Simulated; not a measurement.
# CuS, a composed functional: a self-consistent calculation at fixed positions

Program: an electronic-structure code (development build), plane waves with its own PAW datasets. The cell is a known structure type with other elements put in, at an estimated volume. It was generated, and needn't be a real material.

## Input

Lengths are in Å, energies in eV and positions fractional. Keys for the starting density, mixing and convergence are left out.

```yaml
crystal:
  lattice:
    - [0.0, 2.438403, 2.438403]
    - [2.438403, 0.0, 2.438403]
    - [2.438403, 2.438403, 0.0]
  atoms:
    - { symbol: Cu, position: [0.5, 0.5, 0.5] }
    - { symbol: S, position: [0.0, 0.0, 0.0] }
kpoints:
  mp_grid: { grid: [6, 6, 6], shift: [0.0, 0.0, 0.0] }
magnetization:
  spin_polarized: false
scf:
  occupations: { method: fermi_dirac, width: 0.088 }
  lower_state_search: "off"
hamiltonian:
  pseudopotentials: { kind: paw }
  xc: { exchange: r2scan, correlation: pbe }
basis:
  ecutwfc: 500
```

## Result

- Free energy: -7536.9114 eV per cell, -3768.4557 eV per atom (its zero depends on the PAW datasets)
- Energy extrapolated to zero smearing: -7536.8882 eV per cell
- Valence electrons: 25
- k-points at the start of the run: 16
- Spin: not polarised

Electrons near each atom are the smooth valence density's integral over a sphere (radii in Å: Cu 1.40, S 1.32). The spheres may overlap, only waves up to 11 Å⁻¹ are summed, and the values aren't ionic charges.

| Atom | Electrons |
|---|---|
| Cu 1 | 18.54 |
| S 2 | 5.51 |

Long-wave Fourier components of the smooth valence density, as its integral over the cell times exp(-iG·r), in electrons:

| h k l | d, Å | Re | Im |
|---|---|---|---|
| 0 0 1 | 2.816 | -11.8 | 0.00 |
| 0 1 0 | 2.816 | -11.8 | 0.00 |
| 1 0 0 | 2.816 | -11.8 | 0.00 |
| 1 1 1 | 2.816 | -11.8 | 0.00 |
| 0 1 1 | 2.438 | 14.7 | 0.00 |
| 1 0 1 | 2.438 | 14.7 | 0.00 |
| 1 1 0 | 2.438 | 14.7 | 0.00 |
| 0 1 -1 | 1.724 | 10.3 | 0.00 |
| 1 0 -1 | 1.724 | 10.3 | 0.00 |
| 1 1 2 | 1.724 | 10.3 | 0.00 |
| 1 2 1 | 1.724 | 10.3 | 0.00 |
| 1 -1 0 | 1.724 | 10.3 | 0.00 |
| 2 1 1 | 1.724 | 10.3 | 0.00 |
| 0 1 2 | 1.470 | -8.54 | 0.00 |

This state isn't known to be the ground state.
